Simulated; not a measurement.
# Pt3Cu, HSE06: a self-consistent calculation at fixed positions

Program: an electronic-structure code (development build), plane waves with its own PAW datasets. The cell is a known structure type with other elements put in, at an estimated volume. It was generated, and needn't be a real material.

## Input

Lengths are in Å, energies in eV and positions fractional. Keys for the starting density, mixing and convergence are left out.

```yaml
crystal:
  lattice:
    - [3.810566, 0.0, 0.0]
    - [0.0, 3.810566, 0.0]
    - [0.0, 0.0, 3.810566]
  atoms:
    - { symbol: Pt, position: [0.0, 0.5, 0.5] }
    - { symbol: Pt, position: [0.5, 0.0, 0.5] }
    - { symbol: Pt, position: [0.5, 0.5, 0.0] }
    - { symbol: Cu, position: [0.0, 0.0, 0.0] }
kpoints:
  mp_grid: { grid: [3, 3, 3], shift: [0, 0, 0] }
magnetization:
  spin_polarized: false
scf:
  occupations: { method: fermi_dirac, width: 0.1046 }
hamiltonian:
  pseudopotentials: { kind: paw }
  xc: hse06
basis:
  ecutwfc: 420
```

## Result

The hybrid ran on the mesh above. Its free energy and density were then corrected to a 5×5×5 mesh, by adding the change that a PBE run showed between the two meshes.

- Free energy: -44200.2434 eV per cell, -11050.0609 eV per atom (its zero depends on the PAW datasets)
- Valence electrons: 73
- k-points at the start of the run: 4
- Spin: not polarised

Electrons near each atom are the smooth valence density's integral over a sphere (radii in Å: Pt 1.40, Cu 1.40). The spheres may overlap, only waves up to 11 Å⁻¹ are summed, and the values aren't ionic charges.

| Atom | Electrons |
|---|---|
| Pt 1 | 17.26 |
| Pt 2 | 17.26 |
| Pt 3 | 17.26 |
| Cu 4 | 18.83 |

Long-wave Fourier components of the smooth valence density, as its integral over the cell times exp(-iG·r), in electrons:

| h k l | d, Å | Re | Im |
|---|---|---|---|
| 0 0 1 | 3.811 | 3.00 | 0.00 |
| 0 1 0 | 3.811 | 3.00 | 0.00 |
| 1 0 0 | 3.811 | 3.00 | 0.00 |
| 0 1 1 | 2.695 | 4.14 | 0.00 |
| 0 1 -1 | 2.695 | 4.14 | 0.00 |
| 1 0 1 | 2.695 | 4.14 | 0.00 |
| 1 0 -1 | 2.695 | 4.14 | 0.00 |
| 1 1 0 | 2.695 | 4.14 | 0.00 |
| 1 -1 0 | 2.695 | 4.14 | 0.00 |
| 1 1 1 | 2.200 | 34.6 | 0.00 |
| 1 1 -1 | 2.200 | 34.6 | 0.00 |
| 1 -1 1 | 2.200 | 34.6 | 0.00 |
| 1 -1 -1 | 2.200 | 34.6 | 0.00 |
| 0 0 2 | 1.905 | 28.5 | 0.00 |

This state isn't known to be the ground state.
